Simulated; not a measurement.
# Mn2Pt2, r2SCAN0: a self-consistent calculation at fixed positions

Program: an electronic-structure code (development build), plane waves with its own PAW datasets. The cell is strained, with displaced atoms. It was generated, and needn't be a real material.

## Input

Lengths are in Å, energies in eV and positions fractional. Keys for the starting density, mixing and convergence are left out.

```yaml
crystal:
  lattice:
    - [5.739884, 0.012196, -0.062743]
    - [0.006098, 2.860687, 0.01455]
    - [-0.040715, 0.018884, 3.671595]
  atoms:
    - { symbol: Mn, position: [0.973606, 0.003625, 0.00387], spin: 4.5 }
    - { symbol: Mn, position: [0.498693, 0.046292, 0.990458], spin: -4.5 }
    - { symbol: Pt, position: [0.236639, 0.504198, 0.477324] }
    - { symbol: Pt, position: [0.749465, 0.494684, 0.506322] }
kpoints:
  mp_grid: { grid: [2, 4, 3], shift: [0, 0, 0] }
magnetization:
  spin_polarized: true
scf:
  occupations: { method: fermi_dirac }
hamiltonian:
  pseudopotentials: { kind: paw }
  xc: r2scan0
basis:
  ecutwfc: 500
```

## Result

The hybrid ran on the mesh above. Its free energy and density were then corrected to a 3×6×5 mesh, by adding the change that an r2SCAN run showed between the two meshes.

- Free energy: -32875.1927 eV per cell, -8218.7982 eV per atom (its zero depends on the PAW datasets)
- Valence electrons: 66
- k-points at the start of the run: 14
- Spin: collinear
- Total spin moment of the cell: about -0.1 μB

Electrons near each atom are the smooth valence density's integral over a sphere (radii in Å: Mn 1.40, Pt 1.40). The spheres may overlap, only waves up to 11 Å⁻¹ are summed, and the values aren't ionic charges. The spin moments are the program's own, from other spheres that don't overlap.

| Atom | Electrons | Spin moment, μB |
|---|---|---|
| Mn 1 | 14.32 | 4.29 |
| Mn 2 | 14.22 | -4.34 |
| Pt 3 | 17.12 | -0.03 |
| Pt 4 | 17.23 | -0.01 |

Long-wave Fourier components of the smooth valence density, as its integral over the cell times exp(-iG·r), in electrons:

| h k l | d, Å | Re | Im |
|---|---|---|---|
| 1 0 0 | 5.739 | 1.07 | 2.14 |
| 0 0 1 | 3.671 | -2.51 | -0.91 |
| 1 0 -1 | 3.124 | 1.01 | 2.55 |
| 1 0 1 | 3.062 | -3.00 | 0.50 |
| 2 0 0 | 2.869 | -1.17 | 1.64 |
| 0 1 0 | 2.861 | -1.16 | -3.20 |
| 1 1 0 | 2.565 | 0.09 | 3.93 |
| 1 -1 0 | 2.556 | -1.04 | -1.03 |
| 2 0 -1 | 2.285 | 32.2 | 3.16 |
| 0 1 1 | 2.268 | 32.1 | -1.48 |
| 0 1 -1 | 2.245 | 31.4 | -3.59 |
| 2 0 1 | 2.237 | 31.1 | 5.24 |
| 1 -1 -1 | 2.116 | -0.24 | -0.19 |
| 1 1 -1 | 2.103 | -0.76 | 3.98 |

This state isn't known to be the ground state.
